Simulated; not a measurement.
# OC2H2, r2SCAN: a self-consistent calculation at fixed positions

Program: an electronic-structure code (development build), plane waves with its own PAW datasets. The system is an isolated atom, molecule or cluster in a periodic box.

## Input

Lengths are in Å, energies in eV and positions fractional. Keys for the starting density, mixing and convergence are left out.

```yaml
crystal:
  lattice:
    - [11.184744, 0.0, 0.0]
    - [0.0, 14.226485, 0.0]
    - [0.0, 0.0, 12.805931]
  atoms:
    - { symbol: O, position: [0.48991978, 0.614829138, 0.427897626] }
    - { symbol: C, position: [0.501950688, 0.531319853, 0.453644392] }
    - { symbol: C, position: [0.503573955, 0.440753994, 0.490075325] }
    - { symbol: H, position: [0.506229612, 0.385170862, 0.441435331] }
    - { symbol: H, position: [0.51008022, 0.425525127, 0.572102374] }
kpoints:
  mp_grid: { grid: [1, 1, 1], shift: [0.0, 0.0, 0.0] }
magnetization:
  spin_polarized: false
scf:
  occupations: { method: gaussian, width: 0.0728 }
  lower_state_search: "off"
hamiltonian:
  pseudopotentials: { kind: paw }
  xc: r2scan
basis:
  ecutwfc: 500
```

## Result

- Free energy: -1101.3416 eV per cell, -220.2683 eV per atom (its zero depends on the PAW datasets)
- Energy extrapolated to zero smearing: -1101.3416 eV per cell
- Valence electrons: 16
- k-points at the start of the run: 1
- Spin: not polarised

Electrons near each atom are the smooth valence density's integral over a sphere (radii in Å: O 0.95, C 1.06, H 0.66). The spheres may overlap, only waves up to 11 Å⁻¹ are summed, and the values aren't ionic charges.

| Atom | Electrons |
|---|---|
| O 1 | 5.84 |
| C 2 | 4.74 |
| C 3 | 4.63 |
| H 4 | 0.96 |
| H 5 | 0.86 |

Long-wave Fourier components of the smooth valence density, as its integral over the cell times exp(-iG·r), in electrons:

| h k l | d, Å | Re | Im |
|---|---|---|---|
| 0 1 0 | 14.226 | -13.5 | 2.28 |
| 0 0 1 | 12.806 | -14.7 | -3.90 |
| 1 0 0 | 11.185 | -15.4 | -0.16 |
| 0 1 1 | 9.518 | 14.2 | 1.21 |
| 0 1 -1 | 9.518 | 10.6 | -4.98 |
| 1 1 0 | 8.793 | 13.3 | -2.15 |
| 1 -1 0 | 8.793 | 12.6 | 2.32 |
| 1 0 1 | 8.424 | 13.9 | 3.90 |
| 1 0 -1 | 8.424 | 14.3 | -3.64 |
| 1 1 1 | 7.249 | -13.8 | -1.30 |
| 1 1 -1 | 7.249 | -10.5 | 4.88 |
| 1 -1 1 | 7.249 | -9.76 | -4.80 |
| 1 -1 -1 | 7.249 | -13.5 | 0.97 |
| 0 2 0 | 7.113 | 7.28 | -2.95 |

This state isn't known to be the ground state.
